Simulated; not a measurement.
# F4Sr4Se4Cu4, PBE +U: a self-consistent calculation at fixed positions

Program: an electronic-structure code (development build), plane waves with its own PAW datasets. The cell matches entry 1528748 of the Crystallography Open Database, at 1.016 times its volume per atom.

## Input

Lengths are in Å, energies in eV and positions fractional. Keys for the starting density, mixing and convergence are left out.

```yaml
crystal:
  lattice:
    - [8.17001734, 0.0, 0.0]
    - [0.0, 4.08500867, 0.0]
    - [0.0, 0.0, 8.88989581]
  atoms:
    - { symbol: F, position: [0.125, 0.75, 0.5] }
    - { symbol: F, position: [0.625, 0.75, 0.5] }
    - { symbol: F, position: [0.375, 0.25, 0.5] }
    - { symbol: F, position: [0.875, 0.25, 0.5] }
    - { symbol: Sr, position: [0.125, 0.25, 0.1601] }
    - { symbol: Sr, position: [0.625, 0.25, 0.1601] }
    - { symbol: Sr, position: [0.375, 0.75, 0.8399] }
    - { symbol: Sr, position: [0.875, 0.75, 0.8399] }
    - { symbol: Se, position: [0.125, 0.25, 0.6708] }
    - { symbol: Se, position: [0.625, 0.25, 0.6708] }
    - { symbol: Se, position: [0.375, 0.75, 0.3292] }
    - { symbol: Se, position: [0.875, 0.75, 0.3292] }
    - { symbol: Cu, position: [0.125, 0.75, 0.0], spin: 1.0 }
    - { symbol: Cu, position: [0.625, 0.75, 0.0], spin: 1.0 }
    - { symbol: Cu, position: [0.375, 0.25, 0.0], spin: 1.0 }
    - { symbol: Cu, position: [0.875, 0.25, 0.0], spin: 1.0 }
kpoints:
  mp_grid: { grid: [3, 5, 2], shift: [0.5, 0.5, 0.5] }
magnetization:
  spin_polarized: true
scf:
  occupations: { method: fermi_dirac }
hamiltonian:
  pseudopotentials: { kind: paw }
  xc: pbe
  hubbard:
    projectors: all-electron-ortho-atomic
    sites: [{ species: Cu, l: d, u: 4.57, j: 0.52 }]
basis:
  ecutwfc: 420
```

## Result

- Free energy: -65772.1265 eV per cell, -4110.7579 eV per atom (its zero depends on the PAW datasets)
- Energy extrapolated to zero smearing: -65771.8470 eV per cell
- Valence electrons: 208
- k-points at the start of the run: 6
- Spin: collinear

Electrons near each atom are the smooth valence density's integral over a sphere (radii in Å: F 0.96, Sr 1.40, Se 1.40, Cu 1.40). The spheres may overlap, only waves up to 11 Å⁻¹ are summed, and the values aren't ionic charges. The spin moments are the program's own, from other spheres that don't overlap.

| Atom | Electrons | Spin moment, μB |
|---|---|---|
| F 1 | 6.56 | 0.16 |
| F 2 | 6.56 | 0.16 |
| F 3 | 6.56 | 0.16 |
| F 4 | 6.56 | 0.16 |
| Sr 5 | 8.42 | 0.01 |
| Sr 6 | 8.42 | 0.01 |
| Sr 7 | 8.42 | 0.01 |
| Sr 8 | 8.42 | 0.01 |
| Se 9 | 14.61 | 0.27 |
| Se 10 | 14.61 | 0.27 |
| Se 11 | 14.61 | 0.27 |
| Se 12 | 14.61 | 0.27 |
| Cu 13 | 18.72 | 0.02 |
| Cu 14 | 18.72 | 0.02 |
| Cu 15 | 18.72 | 0.02 |
| Cu 16 | 18.72 | 0.02 |

Long-wave Fourier components of the smooth valence density, as its integral over the cell times exp(-iG·r), in electrons:

| h k l | d, Å | Re | Im |
|---|---|---|---|
| 0 0 1 | 8.890 | 36.1 | 0.00 |
| 0 0 2 | 4.445 | 51.8 | 0.00 |
| 0 1 1 | 3.712 | 23.5 | 0.00 |
| 0 1 -1 | 3.712 | -23.5 | 0.00 |
| 2 0 1 | 3.712 | 23.5 | 0.00 |
| 2 0 -1 | 3.712 | -23.5 | 0.00 |
| 0 1 2 | 3.008 | -52.9 | 0.00 |
| 0 1 -2 | 3.008 | 52.9 | 0.00 |
| 2 0 2 | 3.008 | -52.9 | 0.00 |
| 2 0 -2 | 3.008 | 52.9 | 0.00 |
| 0 0 3 | 2.963 | 60.9 | 0.00 |
| 2 1 0 | 2.889 | 19.2 | 0.00 |
| 2 -1 0 | 2.889 | -19.2 | 0.00 |
| 2 1 1 | 2.747 | 45.5 | 0.00 |

This state isn't known to be the ground state.
